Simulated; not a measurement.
# Mn2CrSi2, PBE: a self-consistent calculation at fixed positions

Program: an electronic-structure code (development build), plane waves with its own PAW datasets. The cell is a known structure type with other elements put in, then strained and with its atoms displaced. It was generated, and needn't be a real material.

## Input

Lengths are in Å, energies in eV and positions fractional. Keys for the starting density, mixing and convergence are left out.

```yaml
crystal:
  lattice:
    - [-0.019317, 3.557187, 0.02128]
    - [3.588168, -0.019317, -0.010404]
    - [1.798293, 1.740568, -4.848953]
  atoms:
    - { symbol: Mn, position: [0.786511, 0.312864, 0.4733] }
    - { symbol: Mn, position: [0.198499, 0.817574, 0.477343] }
    - { symbol: Cr, position: [0.041016, 0.012933, 0.918311] }
    - { symbol: Si, position: [0.335957, 0.398959, 0.255246] }
    - { symbol: Si, position: [0.599447, 0.556329, 0.755424] }
kpoints:
  mp_grid: { grid: [5, 5, 4], shift: [0.0, 0.5, 0.0] }
magnetization:
  spin_polarized: false
scf:
  occupations: { method: methfessel_paxton, width: 0.0492 }
  lower_state_search: "off"
hamiltonian:
  pseudopotentials: { kind: paw }
  xc: pbe
basis:
  ecutwfc: 420
```

## Result

- Free energy: -12443.1213 eV per cell, -2488.6243 eV per atom (its zero depends on the PAW datasets)
- Energy extrapolated to zero smearing: -12443.1211 eV per cell
- Valence electrons: 52
- k-points at the start of the run: 51
- Spin: not polarised

Electrons near each atom are the smooth valence density's integral over a sphere (radii in Å: Mn 1.40, Cr 1.40, Si 1.40). The spheres may overlap, only waves up to 11 Å⁻¹ are summed, and the values aren't ionic charges.

| Atom | Electrons |
|---|---|
| Mn 1 | 15.91 |
| Mn 2 | 15.71 |
| Cr 3 | 13.21 |
| Si 4 | 5.03 |
| Si 5 | 4.48 |

Long-wave Fourier components of the smooth valence density, as its integral over the cell times exp(-iG·r), in electrons:

| h k l | d, Å | Re | Im |
|---|---|---|---|
| 0 0 1 | 4.854 | -15.4 | 1.79 |
| 0 1 1 | 3.372 | 7.19 | 4.28 |
| 0 1 0 | 3.359 | 7.74 | -1.37 |
| 1 0 0 | 3.353 | 13.9 | -2.69 |
| 1 0 1 | 3.327 | 1.84 | 0.98 |
| 1 -1 0 | 2.540 | -6.72 | -9.31 |
| 1 1 1 | 2.513 | -8.36 | 5.58 |
| 0 0 2 | 2.427 | 20.1 | 12.4 |
| 0 1 2 | 2.410 | 6.17 | 6.46 |
| 1 0 -1 | 2.408 | 1.26 | -4.80 |
| 0 1 -1 | 2.396 | 7.02 | -4.24 |
| 1 0 2 | 2.380 | 10.4 | 7.10 |
| 1 -1 -1 | 2.262 | 20.7 | 0.03 |
| 1 -1 1 | 2.239 | 20.3 | 11.7 |

This state isn't known to be the ground state.
